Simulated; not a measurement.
# Sn3Ag3Lu3, a composed functional: a self-consistent calculation at fixed positions

Program: an electronic-structure code (development build), plane waves with its own PAW datasets. The cell is a known structure type with other elements put in, at an estimated volume, with no exact symmetry. It was generated, and needn't be a real material.

## Input

Lengths are in Å, energies in eV and positions fractional. Keys for the starting density, mixing and convergence are left out.

```yaml
crystal:
  lattice:
    - [3.74187005, 6.54453299, -0.04714194]
    - [-3.69225519, 6.51588771, 0.0750489]
    - [-0.07215553, 0.00951491, 4.37147834]
  atoms:
    - { symbol: Sn, position: [0.00657, 0.00069, 0.002512] }
    - { symbol: Ag, position: [0.248886, 0.757894, 0.497829] }
    - { symbol: Ag, position: [0.75643, 0.998884, 0.50335] }
    - { symbol: Ag, position: [0.007686, 0.251126, 0.506766] }
    - { symbol: Lu, position: [0.578105, 0.422243, 0.007739] }
    - { symbol: Lu, position: [0.41972, 0.003046, 0.005826] }
    - { symbol: Lu, position: [0.002521, 0.581759, 0.002316] }
    - { symbol: Sn, position: [0.333184, 0.334431, 0.505035] }
    - { symbol: Sn, position: [0.666759, 0.671538, 0.498923] }
kpoints:
  mp_grid: { grid: [3, 3, 4], shift: [0.0, 0.0, 0.0] }
magnetization:
  spin_polarized: false
scf:
  occupations: { method: fermi_dirac }
  lower_state_search: "off"
hamiltonian:
  pseudopotentials: { kind: paw }
  xc:
    exchange: { pbe: { weight: 1.0, kappa: 0.661, mu: 0.1927 } }
    correlation: { pbe: { weight: 1.0, beta: 0.0887 } }
basis:
  ecutwfc: 420
```

## Result

- Free energy: -84697.2236 eV per cell, -9410.8026 eV per atom (its zero depends on the PAW datasets)
- Energy extrapolated to zero smearing: -84697.1865 eV per cell
- Valence electrons: 174
- k-points at the start of the run: 19
- Spin: not polarised

Electrons near each atom are the smooth valence density's integral over a sphere (radii in Å: Sn 1.40, Ag 1.40, Lu 1.40). The spheres may overlap, only waves up to 11 Å⁻¹ are summed, and the values aren't ionic charges.

| Atom | Electrons |
|---|---|
| Sn 1 | 12.36 |
| Ag 2 | 18.07 |
| Ag 3 | 18.05 |
| Ag 4 | 18.06 |
| Lu 5 | 22.74 |
| Lu 6 | 22.77 |
| Lu 7 | 22.75 |
| Sn 8 | 12.43 |
| Sn 9 | 12.42 |

Long-wave Fourier components of the smooth valence density, as the integral over the cell of the density times exp(-iG·r), in electrons:

| h k l | d, Å | Re | Im |
|---|---|---|---|
| 1 1 0 | 6.530 | -0.35 | -0.22 |
| 1 0 0 | 6.480 | 0.91 | -1.99 |
| 0 1 0 | 6.437 | 1.17 | 0.34 |
| 0 0 1 | 4.370 | 4.04 | -1.17 |
| 2 1 0 | 3.769 | -10.1 | 6.06 |
| 1 2 0 | 3.744 | -8.08 | -5.57 |
| 1 -1 0 | 3.716 | -6.86 | -6.53 |
| 1 0 -1 | 3.668 | -10.2 | -1.73 |
| 0 1 1 | 3.668 | -9.51 | 0.12 |
| 1 1 1 | 3.639 | -9.12 | 0.12 |
| 1 1 -1 | 3.624 | -8.69 | 1.22 |
| 1 0 1 | 3.579 | -10.3 | 1.25 |
| 0 1 -1 | 3.565 | -11.1 | -0.62 |
| 2 2 0 | 3.265 | 23.8 | -0.16 |

This state isn't known to be the ground state.
